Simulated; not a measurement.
# BFH2, r2SCAN: a self-consistent calculation at fixed positions

Program: an electronic-structure code (development build), plane waves with its own PAW datasets. The system is an isolated atom, molecule or cluster in a periodic box.

## Input

Lengths are in Å, energies in eV and positions fractional. Keys for the starting density, mixing and convergence are left out.

```yaml
crystal:
  lattice:
    - [10.172442, 0.0, 0.0]
    - [0.0, 10.399895, 0.0]
    - [0.0, 0.0, 9.630729]
  atoms:
    - { symbol: B, position: [0.473725158, 0.503166274, 0.489176389] }
    - { symbol: F, position: [0.411144549, 0.402152537, 0.565729247] }
    - { symbol: H, position: [0.461080176, 0.597847463, 0.483740692] }
    - { symbol: H, position: [0.588855451, 0.465033736, 0.434270753] }
kpoints:
  mp_grid: { grid: [1, 1, 1], shift: [0.0, 0.0, 0.0] }
magnetization:
  spin_polarized: false
scf:
  occupations: { method: fermi_dirac }
  lower_state_search: "off"
hamiltonian:
  pseudopotentials: { kind: paw }
  xc: r2scan
basis:
  ecutwfc: 500
```

## Result

- Free energy: -997.2378 eV per cell, -249.3094 eV per atom (its zero depends on the PAW datasets)
- Energy extrapolated to zero smearing: -997.2378 eV per cell
- Valence electrons: 12
- k-points at the start of the run: 1
- Spin: not polarised

Electrons near each atom are the smooth valence density's integral over a sphere (radii in Å: B 1.15, F 0.96, H 0.66). The spheres may overlap, only waves up to 11 Å⁻¹ are summed, and the values aren't ionic charges.

| Atom | Electrons |
|---|---|
| B 1 | 3.66 |
| F 2 | 6.76 |
| H 3 | 0.98 |
| H 4 | 0.71 |

Long-wave Fourier components of the smooth valence density, as its integral over the cell times exp(-iG·r), in electrons:

| h k l | d, Å | Re | Im |
|---|---|---|---|
| 0 1 0 | 10.400 | -10.1 | -3.67 |
| 1 0 0 | 10.172 | -10.3 | -3.79 |
| 0 0 1 | 9.631 | -10.8 | 2.13 |
| 1 1 0 | 7.272 | 6.80 | 5.94 |
| 1 -1 0 | 7.272 | 10.5 | 0.03 |
| 0 1 1 | 7.066 | 10.7 | 1.60 |
| 0 1 -1 | 7.066 | 7.52 | 4.83 |
| 1 0 1 | 6.994 | 10.9 | 1.69 |
| 1 0 -1 | 6.994 | 7.62 | 5.13 |
| 1 1 1 | 5.803 | -8.86 | -4.86 |
| 1 1 -1 | 5.803 | -3.53 | -5.70 |
| 1 -1 1 | 5.803 | -9.48 | 2.07 |
| 1 -1 -1 | 5.803 | -9.37 | -2.28 |
| 0 2 0 | 5.200 | 5.33 | 5.60 |

This state isn't known to be the ground state.
